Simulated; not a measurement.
# F12Bi2Ag, PBE: a self-consistent calculation at fixed positions

Program: an electronic-structure code (development build), plane waves with its own PAW datasets. The cell is strained, with displaced atoms. It was generated, and needn't be a real material.

## Input

Lengths are in Å, energies in eV and positions fractional. Keys for the starting density, mixing and convergence are left out.

```yaml
crystal:
  lattice:
    - [5.39853, -0.055056, -0.089908]
    - [2.378674, 4.957748, 0.054156]
    - [-0.00034, 2.41721, 8.790476]
  atoms:
    - { symbol: F, position: [0.371543, 0.244065, 0.230804] }
    - { symbol: F, position: [0.65106, 0.764345, 0.792563] }
    - { symbol: F, position: [0.12545, 0.831674, 0.284736] }
    - { symbol: F, position: [0.87277, 0.223669, 0.720448] }
    - { symbol: F, position: [0.674163, 0.767574, 0.126302] }
    - { symbol: F, position: [0.334755, 0.239737, 0.881064] }
    - { symbol: F, position: [0.803156, 0.209055, 0.380536] }
    - { symbol: F, position: [0.234189, 0.747116, 0.654814] }
    - { symbol: Bi, position: [0.725805, 0.016869, 0.230162] }
    - { symbol: Bi, position: [0.27206, 0.966123, 0.788089] }
    - { symbol: F, position: [0.647609, 0.767776, 0.422411] }
    - { symbol: F, position: [0.334236, 0.210617, 0.577252] }
    - { symbol: F, position: [0.794095, 0.253261, 0.04842] }
    - { symbol: F, position: [0.205035, 0.745931, 0.943055] }
    - { symbol: Ag, position: [0.514971, 0.47456, 0.491017] }
kpoints:
  mp_grid: { grid: [4, 4, 2], shift: [0.0, 0.5, 0.0] }
magnetization:
  spin_polarized: false
scf:
  occupations: { method: fermi_dirac }
  lower_state_search: "off"
hamiltonian:
  pseudopotentials: { kind: paw }
  xc: pbe
basis:
  ecutwfc: 420
```

## Result

- Free energy: -42073.4001 eV per cell, -2804.8933 eV per atom (its zero depends on the PAW datasets)
- Energy extrapolated to zero smearing: -42073.3358 eV per cell
- Valence electrons: 133
- k-points at the start of the run: 16
- Spin: not polarised

Electrons near each atom are the smooth valence density's integral over a sphere (radii in Å: F 0.96, Bi 1.40, Ag 1.40). The spheres may overlap, only waves up to 11 Å⁻¹ are summed, and the values aren't ionic charges.

| Atom | Electrons |
|---|---|
| F 1 | 6.80 |
| F 2 | 6.75 |
| F 3 | 6.71 |
| F 4 | 6.69 |
| F 5 | 6.69 |
| F 6 | 6.65 |
| F 7 | 6.70 |
| F 8 | 6.71 |
| Bi 9 | 13.71 |
| Bi 10 | 13.85 |
| F 11 | 6.72 |
| F 12 | 6.67 |
| F 13 | 6.67 |
| F 14 | 6.83 |
| Ag 15 | 17.89 |

Long-wave Fourier components of the smooth valence density, as its integral over the cell times exp(-iG·r), in electrons:

| h k l | d, Å | Re | Im |
|---|---|---|---|
| 0 0 1 | 8.742 | -11.1 | -0.23 |
| 1 0 0 | 4.843 | -24.9 | 1.56 |
| 0 1 1 | 4.805 | 12.7 | 1.90 |
| 0 1 0 | 4.779 | 15.5 | -1.84 |
| 1 1 0 | 4.553 | 18.3 | -0.45 |
| 1 0 -1 | 4.516 | -13.3 | -3.18 |
| 0 0 2 | 4.371 | -11.6 | 6.90 |
| 1 1 1 | 4.285 | 10.3 | -0.27 |
| 1 0 1 | 4.004 | 40.3 | -0.79 |
| 1 1 -1 | 3.829 | -36.1 | -0.49 |
| 0 1 2 | 3.806 | -37.9 | -3.04 |
| 0 1 -1 | 3.768 | 17.0 | 5.96 |
| 1 0 -2 | 3.500 | -17.3 | 4.19 |
| 1 1 2 | 3.394 | 17.5 | 2.38 |

This state isn't known to be the ground state.
